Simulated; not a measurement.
# GdBr2Au2, PBE: a self-consistent calculation at fixed positions

Program: an electronic-structure code (development build), plane waves with its own PAW datasets. The cell is a known structure type with other elements put in, at an estimated volume. It was generated, and needn't be a real material.

## Input

Lengths are in Å, energies in eV and positions fractional. Keys for the starting density, mixing and convergence are left out.

```yaml
crystal:
  lattice:
    - [0.0, 4.65115, 0.0]
    - [4.65115, 0.0, 0.0]
    - [2.325575, 2.325575, -5.57124]
  atoms:
    - { symbol: Gd, position: [0.0, 0.0, 0.0] }
    - { symbol: Br, position: [0.39, 0.39, 0.22] }
    - { symbol: Br, position: [0.61, 0.61, 0.78] }
    - { symbol: Au, position: [0.75, 0.25, 0.5] }
    - { symbol: Au, position: [0.25, 0.75, 0.5] }
kpoints:
  mp_grid: { grid: [4, 4, 3], shift: [0.0, 0.0, 0.5] }
magnetization:
  spin_polarized: false
scf:
  occupations: { method: fermi_dirac }
  lower_state_search: "off"
hamiltonian:
  pseudopotentials: { kind: paw }
  xc: pbe
basis:
  ecutwfc: 420
```

## Result

- Free energy: -41189.4749 eV per cell, -8237.8950 eV per atom (its zero depends on the PAW datasets)
- Energy extrapolated to zero smearing: -41188.9969 eV per cell
- Valence electrons: 70
- k-points at the start of the run: 17
- Spin: not polarised

Electrons near each atom are the smooth valence density's integral over a sphere (radii in Å: Gd 1.40, Br 1.40, Au 1.40). The spheres may overlap, only waves up to 11 Å⁻¹ are summed, and the values aren't ionic charges.

| Atom | Electrons |
|---|---|
| Gd 1 | 15.73 |
| Br 2 | 6.19 |
| Br 3 | 6.19 |
| Au 4 | 17.77 |
| Au 5 | 17.77 |

Long-wave Fourier components of the smooth valence density, as its integral over the cell times exp(-iG·r), in electrons:

| h k l | d, Å | Re | Im |
|---|---|---|---|
| 0 0 1 | 5.571 | -16.0 | 0.00 |
| 0 1 0 | 4.292 | 6.41 | 0.00 |
| 0 1 1 | 4.292 | 6.41 | 0.00 |
| 1 0 0 | 4.292 | 6.41 | 0.00 |
| 1 0 1 | 4.292 | 6.41 | 0.00 |
| 1 1 1 | 3.289 | -7.41 | 0.00 |
| 1 -1 0 | 3.289 | -7.40 | 0.00 |
| 0 1 2 | 2.902 | 12.8 | 0.00 |
| 0 1 -1 | 2.902 | 12.8 | 0.00 |
| 1 0 2 | 2.902 | 12.8 | 0.00 |
| 1 0 -1 | 2.902 | 12.8 | 0.00 |
| 1 1 0 | 2.832 | 33.3 | 0.00 |
| 1 1 2 | 2.832 | 33.3 | 0.00 |
| 1 -1 1 | 2.832 | 33.3 | 0.00 |

This state isn't known to be the ground state.
